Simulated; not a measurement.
# OsO6Ca2Zn, LDA: a self-consistent calculation at fixed positions

Program: an electronic-structure code (development build), plane waves with its own PAW datasets. The cell is a known structure type with other elements put in, then strained and with its atoms displaced. It was generated, and needn't be a real material.

## Input

Lengths are in Å, energies in eV and positions fractional. Keys for the starting density, mixing and convergence are left out.

```yaml
crystal:
  lattice:
    - [0.055802, 5.464211, 0.025318]
    - [5.543233, 0.055802, -0.124384]
    - [2.888765, 2.74184, -3.923235]
  atoms:
    - { symbol: Os, position: [0.5122, 0.490001, 0.009239] }
    - { symbol: O, position: [0.257376, 0.288333, 0.496442] }
    - { symbol: O, position: [0.753653, 0.747875, 0.488916] }
    - { symbol: O, position: [0.251234, 0.335621, 0.974322] }
    - { symbol: O, position: [0.282009, 0.774419, 0.953644] }
    - { symbol: O, position: [0.760394, 0.693491, 0.007947] }
    - { symbol: O, position: [0.729596, 0.234795, 0.985722] }
    - { symbol: Ca, position: [0.76392, 0.271699, 0.472015] }
    - { symbol: Ca, position: [0.273165, 0.733128, 0.514952] }
    - { symbol: Zn, position: [0.954577, 0.99924, 0.030801] }
kpoints:
  mp_grid: { grid: [4, 4, 5], shift: [0.0, 0.5, 0.0] }
magnetization:
  spin_polarized: false
scf:
  occupations: { method: fermi_dirac, width: 0.0296 }
  lower_state_search: "off"
hamiltonian:
  pseudopotentials: { kind: paw }
  xc: lda
basis:
  ecutwfc: 420
```

## Result

- Free energy: -21244.2017 eV per cell, -2124.4202 eV per atom (its zero depends on the PAW datasets)
- Energy extrapolated to zero smearing: -21244.1906 eV per cell
- Valence electrons: 84
- k-points at the start of the run: 40
- Spin: not polarised

Electrons near each atom are the smooth valence density's integral over a sphere (radii in Å: Os 1.40, O 0.95, Ca 1.40, Zn 1.40). The spheres may overlap, only waves up to 11 Å⁻¹ are summed, and the values aren't ionic charges.

| Atom | Electrons |
|---|---|
| Os 1 | 16.33 |
| O 2 | 5.68 |
| O 3 | 5.73 |
| O 4 | 5.76 |
| O 5 | 5.63 |
| O 6 | 5.80 |
| O 7 | 5.81 |
| Ca 8 | 8.40 |
| Ca 9 | 8.47 |
| Zn 10 | 12.50 |

Long-wave Fourier components of the smooth valence density, as its integral over the cell times exp(-iG·r), in electrons:

| h k l | d, Å | Re | Im |
|---|---|---|---|
| 0 1 1 | 4.604 | -4.10 | -1.87 |
| 1 0 0 | 4.485 | -4.29 | 3.71 |
| 1 0 1 | 4.443 | 1.71 | 2.11 |
| 0 1 0 | 4.410 | -8.20 | -0.04 |
| 1 1 1 | 3.930 | 17.3 | 2.28 |
| 0 0 1 | 3.871 | 16.6 | -0.96 |
| 1 -1 0 | 3.850 | 15.5 | 3.81 |
| 1 1 2 | 2.793 | 17.9 | 0.86 |
| 1 -1 -1 | 2.784 | 16.9 | 2.92 |
| 0 2 1 | 2.769 | 20.1 | -2.63 |
| 2 0 1 | 2.732 | 17.1 | -1.71 |
| 1 1 0 | 2.724 | 17.9 | 2.53 |
| 1 -1 1 | 2.678 | 15.7 | -3.26 |
| 1 2 2 | 2.397 | 9.34 | -0.72 |

This state isn't known to be the ground state.
